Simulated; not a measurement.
# Mn2S2, HSE06: a self-consistent calculation at fixed positions

Program: an electronic-structure code (development build), plane waves with its own PAW datasets. The cell is strained, with displaced atoms. It was generated, and needn't be a real material.

## Input

Lengths are in Å, energies in eV and positions fractional. Keys for the starting density, mixing and convergence are left out.

```yaml
crystal:
  lattice:
    - [-2.854963, 5.931606, 2.928032]
    - [2.818424, 0.014219, 2.863054]
    - [2.777101, 2.899101, 0.055542]
  atoms:
    - { symbol: Mn, position: [0.961904, 0.912057, 0.095858], spin: 4.5 }
    - { symbol: Mn, position: [0.537339, 0.519996, 0.957516], spin: -4.5 }
    - { symbol: S, position: [0.094988, 0.368749, 0.237626], spin: 0.0 }
    - { symbol: S, position: [0.618835, 0.835666, 0.27713], spin: 0.0 }
kpoints:
  mp_grid: { grid: [3, 5, 6], shift: [0, 0, 0] }
magnetization:
  spin_polarized: true
scf:
  occupations: { method: gaussian, width: 0.0346 }
hamiltonian:
  pseudopotentials: { kind: paw }
  xc: hse06
basis:
  ecutwfc: 420
```

## Result

- Free energy: -9604.9735 eV per cell, -2401.2434 eV per atom (its zero depends on the PAW datasets)
- Energy extrapolated to zero smearing: -9604.9735 eV per cell
- Valence electrons: 42
- k-points at the start of the run: 46
- Spin: collinear
- Total spin moment of the cell: about 0.0 μB

Electrons near each atom are the smooth valence density's integral over a sphere (radii in Å: Mn 1.40, S 1.32). The spheres may overlap, only waves up to 11 Å⁻¹ are summed, and the values aren't ionic charges. The spin moments are the program's own, from other spheres that don't overlap.

| Atom | Electrons | Spin moment, μB |
|---|---|---|
| Mn 1 | 14.13 | 4.15 |
| Mn 2 | 14.00 | -4.18 |
| S 3 | 5.42 | 0.04 |
| S 4 | 5.62 | -0.02 |

Long-wave Fourier components of the smooth valence density, as its integral over the cell times exp(-iG·r), in electrons:

| h k l | d, Å | Re | Im |
|---|---|---|---|
| 1 0 0 | 6.700 | 0.59 | 6.92 |
| 1 0 1 | 3.456 | 0.36 | -5.18 |
| 0 1 0 | 3.428 | -2.13 | 7.62 |
| 0 1 1 | 3.400 | 0.04 | -2.22 |
| 2 0 0 | 3.350 | 20.8 | -6.07 |
| 1 1 1 | 3.322 | 20.1 | 7.23 |
| 1 -1 0 | 3.302 | 21.2 | 1.67 |
| 0 0 1 | 3.239 | 18.8 | -9.29 |
| 2 0 1 | 2.927 | 15.2 | -4.17 |
| 1 1 0 | 2.850 | 11.7 | 2.34 |
| 1 -1 -1 | 2.806 | 14.0 | -0.92 |
| 2 1 1 | 2.680 | -1.08 | 7.43 |
| 2 -1 0 | 2.646 | -0.39 | 3.20 |
| 1 0 -1 | 2.569 | -1.87 | 11.4 |

This state isn't known to be the ground state.
